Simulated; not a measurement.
# BaB6, PBE: a self-consistent calculation at fixed positions

Program: an electronic-structure code (development build), plane waves with its own PAW datasets. The cell matches entry 1009052 of the Crystallography Open Database, at 1.048 times its volume per atom.

## Input

Lengths are in Å, energies in eV and positions fractional. Keys for the starting density, mixing and convergence are left out.

```yaml
crystal:
  lattice:
    - [4.335281, 0.0, 0.0]
    - [0.0, 4.335281, 0.0]
    - [0.0, 0.0, 4.335281]
  atoms:
    - { symbol: Ba, position: [0.0, 0.0, 0.0] }
    - { symbol: B, position: [0.207, 0.5, 0.5] }
    - { symbol: B, position: [0.5, 0.207, 0.5] }
    - { symbol: B, position: [0.793, 0.5, 0.5] }
    - { symbol: B, position: [0.5, 0.793, 0.5] }
    - { symbol: B, position: [0.5, 0.5, 0.207] }
    - { symbol: B, position: [0.5, 0.5, 0.793] }
kpoints:
  mp_grid: { grid: [4, 4, 4], shift: [0.5, 0.5, 0.5] }
magnetization:
  spin_polarized: false
scf:
  occupations: { method: fermi_dirac }
  lower_state_search: "off"
hamiltonian:
  pseudopotentials: { kind: paw }
  xc: pbe
basis:
  ecutwfc: 420
```

## Result

- Free energy: -6888.0154 eV per cell, -984.0022 eV per atom (its zero depends on the PAW datasets)
- Energy extrapolated to zero smearing: -6888.0153 eV per cell
- Valence electrons: 28
- k-points at the start of the run: 4
- Spin: not polarised

Electrons near each atom are the smooth valence density's integral over a sphere (radii in Å: Ba 1.40, B 1.15). The spheres may overlap, only waves up to 11 Å⁻¹ are summed, and the values aren't ionic charges.

| Atom | Electrons |
|---|---|
| Ba 1 | 7.41 |
| B 2 | 3.33 |
| B 3 | 3.33 |
| B 4 | 3.33 |
| B 5 | 3.33 |
| B 6 | 3.33 |
| B 7 | 3.33 |

Long-wave Fourier components of the smooth valence density, as its integral over the cell times exp(-iG·r), in electrons:

| h k l | d, Å | Re | Im |
|---|---|---|---|
| 0 0 1 | 4.335 | -1.60 | 0.00 |
| 0 1 0 | 4.335 | -1.60 | 0.00 |
| 1 0 0 | 4.335 | -1.60 | 0.00 |
| 0 1 1 | 3.066 | 4.90 | 0.00 |
| 0 1 -1 | 3.066 | 4.90 | 0.00 |
| 1 0 1 | 3.066 | 4.90 | 0.00 |
| 1 0 -1 | 3.066 | 4.90 | 0.00 |
| 1 1 0 | 3.066 | 4.90 | 0.00 |
| 1 -1 0 | 3.066 | 4.90 | 0.00 |
| 1 1 1 | 2.503 | 3.98 | 0.00 |
| 1 1 -1 | 2.503 | 3.98 | 0.00 |
| 1 -1 1 | 2.503 | 3.98 | 0.00 |
| 1 -1 -1 | 2.503 | 3.98 | 0.00 |
| 0 0 2 | 2.168 | 2.90 | 0.00 |

This state isn't known to be the ground state.
